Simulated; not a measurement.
# Rb2Sn2H8, r2SCAN: a self-consistent calculation at fixed positions

Program: an electronic-structure code (development build), plane waves with its own PAW datasets. The cell is a known structure type with other elements put in, at an estimated volume. It was generated, and needn't be a real material.

## Input

Lengths are in Å, energies in eV and positions fractional. Keys for the starting density, mixing and convergence are left out.

```yaml
crystal:
  lattice:
    - [0.0, 5.350402, 0.0]
    - [5.350402, 0.0, 0.0]
    - [2.675201, 2.675201, -4.177166]
  atoms:
    - { symbol: Rb, position: [0.2329, 0.2329, 0.5342] }
    - { symbol: Rb, position: [0.7671, 0.7671, 0.4658] }
    - { symbol: Sn, position: [0.5, 0.0, 0.0] }
    - { symbol: Sn, position: [0.0, 0.5, 0.0] }
    - { symbol: H, position: [0.4551, 0.2043, 0.8406] }
    - { symbol: H, position: [0.7957, 0.2957, 0.1594] }
    - { symbol: H, position: [0.7043, 0.9551, 0.8406] }
    - { symbol: H, position: [0.0449, 0.5449, 0.1594] }
    - { symbol: H, position: [0.5449, 0.0449, 0.1594] }
    - { symbol: H, position: [0.2043, 0.4551, 0.8406] }
    - { symbol: H, position: [0.2957, 0.7957, 0.1594] }
    - { symbol: H, position: [0.9551, 0.7043, 0.8406] }
kpoints:
  mp_grid: { grid: [4, 4, 4], shift: [0.0, 0.0, 0.0] }
magnetization:
  spin_polarized: false
scf:
  occupations: { method: fermi_dirac, width: 0.0162 }
  lower_state_search: "off"
hamiltonian:
  pseudopotentials: { kind: paw }
  xc: r2scan
basis:
  ecutwfc: 500
```

## Result

- Free energy: -18710.9944 eV per cell, -1559.2495 eV per atom (its zero depends on the PAW datasets)
- Energy extrapolated to zero smearing: -18710.9923 eV per cell
- Valence electrons: 54
- k-points at the start of the run: 13
- Spin: not polarised

Electrons near each atom are the smooth valence density's integral over a sphere (radii in Å: Rb 1.40, Sn 1.40, H 0.66). The spheres may overlap, only waves up to 11 Å⁻¹ are summed, and the values aren't ionic charges.

| Atom | Electrons |
|---|---|
| Rb 1 | 7.67 |
| Rb 2 | 7.67 |
| Sn 3 | 14.90 |
| Sn 4 | 14.90 |
| H 5 | 1.25 |
| H 6 | 1.25 |
| H 7 | 1.25 |
| H 8 | 1.25 |
| H 9 | 1.25 |
| H 10 | 1.25 |
| H 11 | 1.25 |
| H 12 | 1.25 |

Long-wave Fourier components of the smooth valence density, as its integral over the cell times exp(-iG·r), in electrons:

| h k l | d, Å | Re | Im |
|---|---|---|---|
| 0 1 0 | 4.506 | 1.32 | 0.00 |
| 1 0 0 | 4.506 | 1.32 | 0.00 |
| 0 1 1 | 4.506 | 1.32 | 0.00 |
| 1 0 1 | 4.506 | 1.32 | 0.00 |
| 0 0 1 | 4.177 | 12.7 | 0.00 |
| 1 1 1 | 3.783 | -11.9 | 0.00 |
| 1 -1 0 | 3.783 | -11.9 | 0.00 |
| 1 1 0 | 2.804 | -24.2 | 2.51 |
| 1 1 2 | 2.804 | -24.2 | -2.51 |
| 1 -1 1 | 2.804 | -24.2 | 2.51 |
| 1 -1 -1 | 2.804 | -24.2 | -2.51 |
| 0 2 1 | 2.675 | 21.6 | 0.00 |
| 2 0 1 | 2.675 | 21.6 | 0.00 |
| 0 1 -1 | 2.470 | -1.92 | 0.00 |

This state isn't known to be the ground state.
